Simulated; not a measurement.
# Rb2O2Te4P4, r2SCAN: a self-consistent calculation at fixed positions

Program: an electronic-structure code (development build), plane waves with its own PAW datasets. The cell is a stack of two films. It was generated, and needn't be a real material.

## Input

Lengths are in Å, energies in eV and positions fractional. Keys for the starting density, mixing and convergence are left out.

```yaml
crystal:
  lattice:
    - [4.14814, -0.011072, 0.008194]
    - [2.083658, -3.577947, -0.001159]
    - [0.043338, 0.0321, 21.649361]
  atoms:
    - { symbol: Rb, position: [0.226596, 0.780078, 0.09949] }
    - { symbol: Rb, position: [0.537251, 0.167177, 0.233373] }
    - { symbol: O, position: [0.471699, 0.210536, 0.034972] }
    - { symbol: O, position: [0.871996, 0.504993, 0.165231] }
    - { symbol: Te, position: [0.19325, 0.454426, 0.34684] }
    - { symbol: Te, position: [0.509735, 0.78596, 0.520704] }
    - { symbol: Te, position: [0.861989, 0.078714, 0.70073] }
    - { symbol: Te, position: [0.22903, 0.446464, 0.879957] }
    - { symbol: P, position: [0.515994, 0.781031, 0.386816] }
    - { symbol: P, position: [0.879557, 0.094043, 0.562964] }
    - { symbol: P, position: [0.233593, 0.45663, 0.753035] }
    - { symbol: P, position: [0.540373, 0.756364, 0.927672] }
kpoints:
  mp_grid: { grid: [5, 5, 1], shift: [0.5, 0.0, 0.0] }
magnetization:
  spin_polarized: false
scf:
  occupations: { method: fermi_dirac, width: 0.1339 }
  lower_state_search: "off"
hamiltonian:
  pseudopotentials: { kind: paw }
  xc: r2scan
basis:
  ecutwfc: 500
```

## Result

- Free energy: -38698.1710 eV per cell, -3224.8476 eV per atom (its zero depends on the PAW datasets)
- Energy extrapolated to zero smearing: -38697.8182 eV per cell
- Valence electrons: 114
- k-points at the start of the run: 13
- Spin: not polarised

Electrons near each atom are the smooth valence density's integral over a sphere (radii in Å: Rb 1.40, O 0.95, Te 1.40, P 1.39). The spheres may overlap, only waves up to 11 Å⁻¹ are summed, and the values aren't ionic charges.

| Atom | Electrons |
|---|---|
| Rb 1 | 7.52 |
| Rb 2 | 7.56 |
| O 3 | 5.31 |
| O 4 | 5.44 |
| Te 5 | 14.24 |
| Te 6 | 14.12 |
| Te 7 | 14.07 |
| Te 8 | 14.08 |
| P 9 | 4.46 |
| P 10 | 4.43 |
| P 11 | 4.38 |
| P 12 | 4.20 |

Long-wave Fourier components of the smooth valence density, as its integral over the cell times exp(-iG·r), in electrons:

| h k l | d, Å | Re | Im |
|---|---|---|---|
| 0 0 1 | 21.649 | -4.71 | 0.24 |
| 0 0 2 | 10.825 | -2.83 | 4.23 |
| 0 0 3 | 7.216 | -1.64 | 0.55 |
| 0 0 4 | 5.412 | -6.80 | -1.32 |
| 0 0 5 | 4.330 | -28.0 | 16.4 |
| 0 0 6 | 3.608 | 8.78 | -40.9 |
| 1 1 0 | 3.596 | -6.28 | 15.4 |
| 1 0 0 | 3.579 | -6.74 | -12.8 |
| 0 1 0 | 3.572 | -8.68 | -2.50 |
| 1 1 1 | 3.548 | -3.92 | 26.5 |
| 1 1 -1 | 3.546 | 0.05 | 0.02 |
| 1 0 1 | 3.534 | -3.32 | -2.18 |
| 1 0 -1 | 3.528 | 8.66 | -16.1 |
| 0 1 -1 | 3.526 | -11.8 | -19.0 |

This state isn't known to be the ground state.
